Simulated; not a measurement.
# NaO2Rh, a composed functional: a self-consistent calculation at fixed positions

Program: an electronic-structure code (development build), plane waves with its own PAW datasets. The cell is strained, with displaced atoms. It was generated, and needn't be a real material.

## Input

Lengths are in Å, energies in eV and positions fractional. Keys for the starting density, mixing and convergence are left out.

```yaml
crystal:
  lattice:
    - [3.246718, 0.01652, 0.085339]
    - [-1.609052, 2.698498, -0.047862]
    - [0.13308, -1.814522, 5.417396]
  atoms:
    - { symbol: Na, position: [0.008696, 0.988389, 0.990318] }
    - { symbol: O, position: [0.218211, 0.456007, 0.702203] }
    - { symbol: O, position: [0.772684, 0.531728, 0.298681] }
    - { symbol: Rh, position: [0.511998, 0.993792, 0.503064], spin: 1.0 }
kpoints:
  mp_grid: { grid: [4, 4, 2], shift: [0, 0, 0] }
magnetization:
  spin_polarized: true
scf:
  occupations: { method: cold, width: 0.1766 }
hamiltonian:
  pseudopotentials: { kind: paw }
  xc:
    exchange: pbe
    correlation: pbe
    exx: { coeff: 0.436, omega: 0.104 }
basis:
  ecutwfc: 420
```

## Result

The hybrid ran on the mesh above. Its free energy and density were then corrected to a 6×7×4 mesh, by adding the change that a PBE run showed between the two meshes.

- Free energy: -9027.2123 eV per cell, -2256.8031 eV per atom (its zero depends on the PAW datasets)
- Valence electrons: 38
- k-points at the start of the run: 20
- Spin: collinear, with every site's spin moment under 0.01 μB

Electrons near each atom are the smooth valence density's integral over a sphere (radii in Å: Na 1.40, O 0.95, Rh 1.40). The spheres may overlap, only waves up to 11 Å⁻¹ are summed, and the values aren't ionic charges.

| Atom | Electrons |
|---|---|
| Na 1 | 8.38 |
| O 2 | 5.69 |
| O 3 | 5.67 |
| Rh 4 | 16.18 |

Long-wave Fourier components of the smooth valence density, as the integral over the cell of the density times exp(-iG·r), in electrons:

| h k l | d, Å | Re | Im |
|---|---|---|---|
| 0 0 1 | 5.408 | -9.77 | 0.77 |
| 1 0 0 | 2.775 | -1.94 | 0.42 |
| 1 -1 0 | 2.709 | -2.73 | 0.28 |
| 0 0 2 | 2.704 | 9.00 | 0.44 |
| 0 1 -1 | 2.672 | -2.63 | -0.45 |
| 1 -1 1 | 2.659 | 7.69 | -1.60 |
| 1 0 -1 | 2.608 | 7.49 | -1.51 |
| 0 1 0 | 2.564 | 7.58 | 0.51 |
| 1 0 1 | 2.349 | 20.8 | -0.58 |
| 0 1 -2 | 2.256 | 20.2 | 0.62 |
| 1 -1 -1 | 2.239 | 19.9 | -1.86 |
| 1 -1 2 | 2.157 | 1.60 | 1.06 |
| 0 1 1 | 2.074 | 1.56 | 0.70 |
| 1 0 -2 | 2.074 | 0.93 | -0.61 |

This state isn't known to be the ground state.
